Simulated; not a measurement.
# Pt6Tb2, PBE +U: a self-consistent calculation at fixed positions

Program: an electronic-structure code (development build), plane waves with its own PAW datasets. The cell matches entry 1523784 of the Crystallography Open Database, at 0.985 times its volume per atom.

## Input

Lengths are in Å, energies in eV and positions fractional. Keys for the starting density, mixing and convergence are left out.

```yaml
crystal:
  lattice:
    - [4.0613231, 0.0, 0.0]
    - [0.0, 4.0613231, 0.0]
    - [0.0, 0.0, 8.1226462]
  atoms:
    - { symbol: Pt, position: [0.0, 0.5, 0.25] }
    - { symbol: Pt, position: [0.0, 0.5, 0.75] }
    - { symbol: Pt, position: [0.5, 0.0, 0.25] }
    - { symbol: Pt, position: [0.5, 0.0, 0.75] }
    - { symbol: Pt, position: [0.5, 0.5, 0.0] }
    - { symbol: Pt, position: [0.5, 0.5, 0.5] }
    - { symbol: Tb, position: [0.0, 0.0, 0.0] }
    - { symbol: Tb, position: [0.0, 0.0, 0.5] }
kpoints:
  mp_grid: { grid: [5, 5, 3], shift: [0.5, 0.5, 0.0] }
magnetization:
  spin_polarized: true
scf:
  occupations: { method: fermi_dirac }
hamiltonian:
  pseudopotentials: { kind: paw }
  xc: pbe
  hubbard:
    projectors: all-electron-ortho-atomic
    sites: [{ species: Tb, l: f, u_eff: 5.2 }]
basis:
  ecutwfc: 420
```

## Result

- Free energy: -95032.2316 eV per cell, -11879.0290 eV per atom (its zero depends on the PAW datasets)
- Energy extrapolated to zero smearing: -95032.1378 eV per cell
- Valence electrons: 146
- k-points at the start of the run: 12
- Spin: collinear
- Total spin moment of the cell: about 12.1 μB

Electrons near each atom are the smooth valence density's integral over a sphere (radii in Å: Pt 1.40, Tb 1.40). The spheres may overlap, only waves up to 11 Å⁻¹ are summed, and the values aren't ionic charges. The spin moments are the program's own, from other spheres that don't overlap.

| Atom | Electrons | Spin moment, μB |
|---|---|---|
| Pt 1 | 17.06 | -0.03 |
| Pt 2 | 17.06 | -0.03 |
| Pt 3 | 17.06 | -0.03 |
| Pt 4 | 17.06 | -0.03 |
| Pt 5 | 17.07 | -0.02 |
| Pt 6 | 17.07 | -0.02 |
| Tb 7 | 17.07 | 6.01 |
| Tb 8 | 17.07 | 6.01 |

Long-wave Fourier components of the smooth valence density, as its integral over the cell times exp(-iG·r), in electrons:

| h k l | d, Å | Re | Im |
|---|---|---|---|
| 0 0 2 | 4.061 | 1.02 | 0.00 |
| 0 1 0 | 4.061 | 1.03 | 0.00 |
| 1 0 0 | 4.061 | 1.03 | 0.00 |
| 0 1 2 | 2.872 | 1.40 | 0.00 |
| 0 1 -2 | 2.872 | 1.40 | 0.00 |
| 1 0 2 | 2.872 | 1.40 | 0.00 |
| 1 0 -2 | 2.872 | 1.40 | 0.00 |
| 1 1 0 | 2.872 | 1.39 | 0.00 |
| 1 -1 0 | 2.872 | 1.39 | 0.00 |
| 1 1 2 | 2.345 | 67.2 | 0.00 |
| 1 1 -2 | 2.345 | 67.2 | 0.00 |
| 1 -1 2 | 2.345 | 67.2 | 0.00 |
| 1 -1 -2 | 2.345 | 67.2 | 0.00 |
| 0 0 4 | 2.031 | 54.6 | 0.00 |

This state isn't known to be the ground state. An open f shell has many self-consistent states, and a run often ends in a higher one.
